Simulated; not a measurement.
# O2NaCu, PBE: a self-consistent calculation at fixed positions

Program: an electronic-structure code (development build), plane waves with its own PAW datasets. The cell is strained, with displaced atoms. It was generated, and needn't be a real material.

## Input

Lengths are in Å, energies in eV and positions fractional. Keys for the starting density, mixing and convergence are left out.

```yaml
crystal:
  lattice:
    - [2.716453, -0.009092, 0.012196]
    - [1.340514, 5.188848, 0.014606]
    - [1.370974, -0.03262, 3.142986]
  atoms:
    - { symbol: O, position: [0.467131, 0.229564, 0.908475] }
    - { symbol: O, position: [0.579323, 0.771104, 0.090209] }
    - { symbol: Na, position: [0.020354, 0.499252, 0.493435] }
    - { symbol: Cu, position: [0.00121, 0.00676, 0.003684], spin: 1, spin_axis: [1.0, 0.0, 0.0] }
kpoints:
  mp_grid: { grid: [7, 4, 6], shift: [0.0, 0.0, 0.0] }
magnetization:
  noncollinear: true
  spin_orbit: false
  spin_spiral: { q: [0.0, 0.0, 0.0] }
scf:
  occupations: { method: cold, width: 0.1227 }
hamiltonian:
  pseudopotentials: { kind: paw }
  xc: pbe
basis:
  ecutwfc: 420
```

## Result

- Free energy: -9245.3187 eV per cell, -2311.3297 eV per atom (its zero depends on the PAW datasets)
- Energy extrapolated to zero smearing: -9245.3187 eV per cell
- Valence electrons: 40
- k-points at the start of the run: 86
- Spin: spinor wavefunctions, with every site's spin moment under 0.01 μB

Electrons near each atom are the smooth valence density's integral over a sphere (radii in Å: O 0.95, Na 1.40, Cu 1.40). The spheres may overlap, only waves up to 11 Å⁻¹ are summed, and the values aren't ionic charges.

| Atom | Electrons |
|---|---|
| O 1 | 5.69 |
| O 2 | 5.65 |
| Na 3 | 8.52 |
| Cu 4 | 19.92 |

Long-wave Fourier components of the smooth valence density, as its integral over the cell times exp(-iG·r), in electrons:

| h k l | d, Å | Re | Im |
|---|---|---|---|
| 0 1 0 | 5.193 | 10.5 | -0.75 |
| 0 0 1 | 3.137 | 15.5 | -0.58 |
| 0 1 -1 | 2.694 | 16.4 | -0.48 |
| 0 1 1 | 2.676 | 25.1 | -0.60 |
| 0 2 0 | 2.597 | 11.8 | -1.05 |
| 1 0 1 | 2.436 | 2.36 | 0.77 |
| 1 1 1 | 2.426 | 12.4 | -0.49 |
| 1 0 0 | 2.419 | 11.9 | 0.17 |
| 1 1 0 | 2.415 | 3.43 | 0.62 |
| 1 -1 1 | 2.036 | 21.3 | -0.99 |
| 1 -1 0 | 2.022 | 7.47 | 0.90 |
| 1 2 1 | 2.018 | 8.30 | -1.25 |
| 1 2 0 | 2.016 | 21.7 | -2.45 |
| 0 2 -1 | 2.007 | 0.30 | -0.48 |

This state isn't known to be the ground state.
